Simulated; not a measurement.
# Sn2Y2Au2, PBEsol: a self-consistent calculation at fixed positions

Program: an electronic-structure code (development build), plane waves with its own PAW datasets. The cell is a slab in vacuum. It was generated, and needn't be a real material.

## Input

Lengths are in Å, energies in eV and positions fractional. Keys for the starting density, mixing and convergence are left out.

```yaml
crystal:
  lattice:
    - [7.430555, 0.0, 0.0]
    - [-0.194401, -4.752855, 0.0]
    - [0.0, 0.0, 19.85176203]
  atoms:
    - { symbol: Sn, position: [0.461252, 0.748892, 0.42817358] }
    - { symbol: Sn, position: [0.967105, 0.717195, 0.57182642] }
    - { symbol: "Y", position: [0.237554, 0.27835, 0.50041018] }
    - { symbol: "Y", position: [0.751606, 0.260493, 0.50419896] }
    - { symbol: Au, position: [0.063629, 0.729881, 0.43427951] }
    - { symbol: Au, position: [0.54401, 0.703539, 0.56486268] }
kpoints:
  mp_grid: { grid: [3, 4, 1], shift: [0.5, 0.5, 0.0] }
magnetization:
  spin_polarized: false
scf:
  occupations: { method: fermi_dirac, width: 0.0257 }
  lower_state_search: "off"
hamiltonian:
  pseudopotentials: { kind: paw }
  xc: pbesol
efield:
  axis: 3
  dipole_correction: true
  amplitude: -0.274
basis:
  ecutwfc: 420
```

## Result

- Free energy: -45502.8201 eV per cell, -7583.8033 eV per atom (its zero depends on the PAW datasets)
- Energy extrapolated to zero smearing: -45502.8104 eV per cell
- Valence electrons: 88
- k-points at the start of the run: 6
- Spin: not polarised

Electrons near each atom are the smooth valence density's integral over a sphere (radii in Å: Sn 1.40, Y 1.40, Au 1.40). The spheres may overlap, only waves up to 11 Å⁻¹ are summed, and the values aren't ionic charges.

| Atom | Electrons |
|---|---|
| Sn 1 | 12.18 |
| Sn 2 | 12.22 |
| Y 3 | 8.77 |
| Y 4 | 8.75 |
| Au 5 | 17.78 |
| Au 6 | 17.77 |

Long-wave Fourier components of the smooth valence density, as its integral over the cell times exp(-iG·r), in electrons:

| h k l | d, Å | Re | Im |
|---|---|---|---|
| 0 0 1 | 19.852 | -80.7 | 0.30 |
| 0 0 2 | 9.926 | 61.1 | -0.55 |
| 1 0 0 | 7.424 | 0.24 | -2.46 |
| 1 0 1 | 6.954 | -7.48 | -0.15 |
| 1 0 -1 | 6.954 | 7.00 | 4.57 |
| 0 0 3 | 6.617 | -34.8 | 0.76 |
| 1 0 2 | 5.945 | 13.0 | 3.08 |
| 1 0 -2 | 5.945 | -12.5 | -6.16 |
| 0 0 4 | 4.963 | 8.61 | -0.95 |
| 1 0 3 | 4.940 | -15.6 | -5.90 |
| 1 0 -3 | 4.940 | 15.1 | 7.15 |
| 0 1 0 | 4.753 | -10.7 | 36.7 |
| 0 1 1 | 4.622 | 10.4 | -33.7 |
| 0 1 -1 | 4.622 | 9.26 | -29.9 |

This state isn't known to be the ground state.
